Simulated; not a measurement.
# MoSr2O6Ni, a composed functional: a self-consistent calculation at fixed positions

Program: an electronic-structure code (development build), plane waves with its own PAW datasets. The cell is a known structure type with other elements put in, then strained and with its atoms displaced. It was generated, and needn't be a real material.

## Input

Lengths are in Å, energies in eV and positions fractional. Keys for the starting density, mixing and convergence are left out.

```yaml
crystal:
  lattice:
    - [-0.125935, 4.082487, 4.078279]
    - [3.878676, 0.092403, 3.859942]
    - [3.865943, 3.851417, 0.105135]
  atoms:
    - { symbol: Mo, position: [0.988722, 0.995122, 0.034492] }
    - { symbol: Sr, position: [0.233897, 0.198491, 0.312154] }
    - { symbol: Sr, position: [0.740489, 0.75116, 0.760204] }
    - { symbol: O, position: [0.740662, 0.274812, 0.248216] }
    - { symbol: O, position: [0.231573, 0.736882, 0.268933] }
    - { symbol: O, position: [0.255117, 0.767257, 0.745614] }
    - { symbol: O, position: [0.714655, 0.261659, 0.775027] }
    - { symbol: O, position: [0.238411, 0.270767, 0.775127] }
    - { symbol: O, position: [0.745432, 0.760237, 0.216495] }
    - { symbol: Ni, position: [0.46267, 0.521939, 0.545442] }
kpoints:
  mp_grid: { grid: [4, 4, 4], shift: [0.5, 0.0, 0.0] }
magnetization:
  spin_polarized: false
scf:
  occupations: { method: gaussian, width: 0.0154 }
  lower_state_search: "off"
hamiltonian:
  pseudopotentials: { kind: paw }
  xc: { exchange: { b88: 0.4, pbe: 0.6 }, correlation: pbe }
basis:
  ecutwfc: 420
```

## Result

- Free energy: -21316.5770 eV per cell, -2131.6577 eV per atom (its zero depends on the PAW datasets)
- Energy extrapolated to zero smearing: -21316.5761 eV per cell
- Valence electrons: 88
- k-points at the start of the run: 32
- Spin: not polarised

Electrons near each atom are the smooth valence density's integral over a sphere (radii in Å: Mo 1.40, Sr 1.40, O 0.95, Ni 1.38). The spheres may overlap, only waves up to 11 Å⁻¹ are summed, and the values aren't ionic charges.

| Atom | Electrons |
|---|---|
| Mo 1 | 13.38 |
| Sr 2 | 8.13 |
| Sr 3 | 8.06 |
| O 4 | 5.67 |
| O 5 | 5.73 |
| O 6 | 5.79 |
| O 7 | 5.67 |
| O 8 | 5.69 |
| O 9 | 5.70 |
| Ni 10 | 18.67 |

Long-wave Fourier components of the smooth valence density, as its integral over the cell times exp(-iG·r), in electrons:

| h k l | d, Å | Re | Im |
|---|---|---|---|
| 1 0 0 | 4.752 | -5.35 | -2.95 |
| 1 1 1 | 4.555 | -6.86 | 1.84 |
| 0 1 0 | 4.412 | -4.46 | 2.73 |
| 0 0 1 | 4.393 | -4.98 | 2.77 |
| 0 1 1 | 3.932 | 20.6 | -7.97 |
| 1 0 1 | 3.909 | 22.4 | 0.43 |
| 1 1 0 | 3.905 | 22.6 | 0.57 |
| 2 1 1 | 2.883 | 20.7 | -1.72 |
| 1 -1 0 | 2.820 | 19.2 | 2.97 |
| 1 0 -1 | 2.809 | 17.2 | 13.5 |
| 1 2 1 | 2.735 | 18.9 | -0.09 |
| 1 1 2 | 2.727 | 16.8 | -8.27 |
| 0 1 -1 | 2.656 | 17.7 | 4.88 |
| 2 0 1 | 2.442 | -6.11 | -2.83 |

This state isn't known to be the ground state.
